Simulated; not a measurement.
# Se2Zr4, a composed functional: a self-consistent calculation at fixed positions

Program: an electronic-structure code (development build), plane waves with its own PAW datasets. The cell is a known structure type with other elements put in, then strained and with its atoms displaced. It was generated, and needn't be a real material.

## Input

Lengths are in Å, energies in eV and positions fractional. Keys for the starting density, mixing and convergence are left out.

```yaml
crystal:
  lattice:
    - [0.004933, -0.006567, 5.810813]
    - [3.575119, -3.561055, 2.9125]
    - [3.588331, 3.5792, -2.906415]
  atoms:
    - { symbol: Se, position: [0.26465, 0.99623, 0.978761] }
    - { symbol: Se, position: [0.778818, 0.991548, 0.992662] }
    - { symbol: Zr, position: [0.641395, 0.504938, 0.801908] }
    - { symbol: Zr, position: [0.183441, 0.181541, 0.526564] }
    - { symbol: Zr, position: [0.30869, 0.511742, 0.157743] }
    - { symbol: Zr, position: [0.831313, 0.797847, 0.450801] }
kpoints:
  mp_grid: { grid: [4, 4, 4], shift: [0.0, 0.5, 0.5] }
magnetization:
  spin_polarized: false
scf:
  occupations: { method: fermi_dirac, width: 0.0878 }
  lower_state_search: "off"
hamiltonian:
  pseudopotentials: { kind: paw }
  xc: { exchange: { rpw86: 0.24, slater: 0.76 }, correlation: lda }
basis:
  ecutwfc: 420
```

## Result

- Free energy: -27336.8182 eV per cell, -4556.1364 eV per atom (its zero depends on the PAW datasets)
- Energy extrapolated to zero smearing: -27336.7398 eV per cell
- Valence electrons: 80
- k-points at the start of the run: 32
- Spin: not polarised

Electrons near each atom are the smooth valence density's integral over a sphere (radii in Å: Se 1.40, Zr 1.40). The spheres may overlap, only waves up to 11 Å⁻¹ are summed, and the values aren't ionic charges.

| Atom | Electrons |
|---|---|
| Se 1 | 15.09 |
| Se 2 | 15.08 |
| Zr 3 | 9.82 |
| Zr 4 | 9.84 |
| Zr 5 | 9.83 |
| Zr 6 | 9.83 |

Long-wave Fourier components of the smooth valence density, as its integral over the cell times exp(-iG·r), in electrons:

| h k l | d, Å | Re | Im |
|---|---|---|---|
| 0 0 1 | 5.068 | 17.5 | 2.20 |
| 0 1 0 | 5.042 | 15.6 | 2.44 |
| 1 1 0 | 4.516 | -1.92 | 0.64 |
| 1 1 -1 | 4.510 | -1.38 | -0.15 |
| 1 0 -1 | 4.509 | -1.42 | 1.59 |
| 1 0 0 | 4.500 | 0.35 | -1.85 |
| 0 1 1 | 3.582 | 16.3 | 2.42 |
| 0 1 -1 | 3.567 | 9.70 | -0.03 |
| 2 1 -1 | 2.905 | 2.16 | 7.23 |
| 1 1 1 | 2.809 | 20.9 | 3.24 |
| 1 0 -2 | 2.807 | 18.3 | -2.35 |
| 1 1 -2 | 2.804 | -14.3 | 2.22 |
| 1 2 0 | 2.802 | -15.3 | -1.16 |
| 1 0 1 | 2.801 | -10.6 | -3.14 |

This state isn't known to be the ground state.
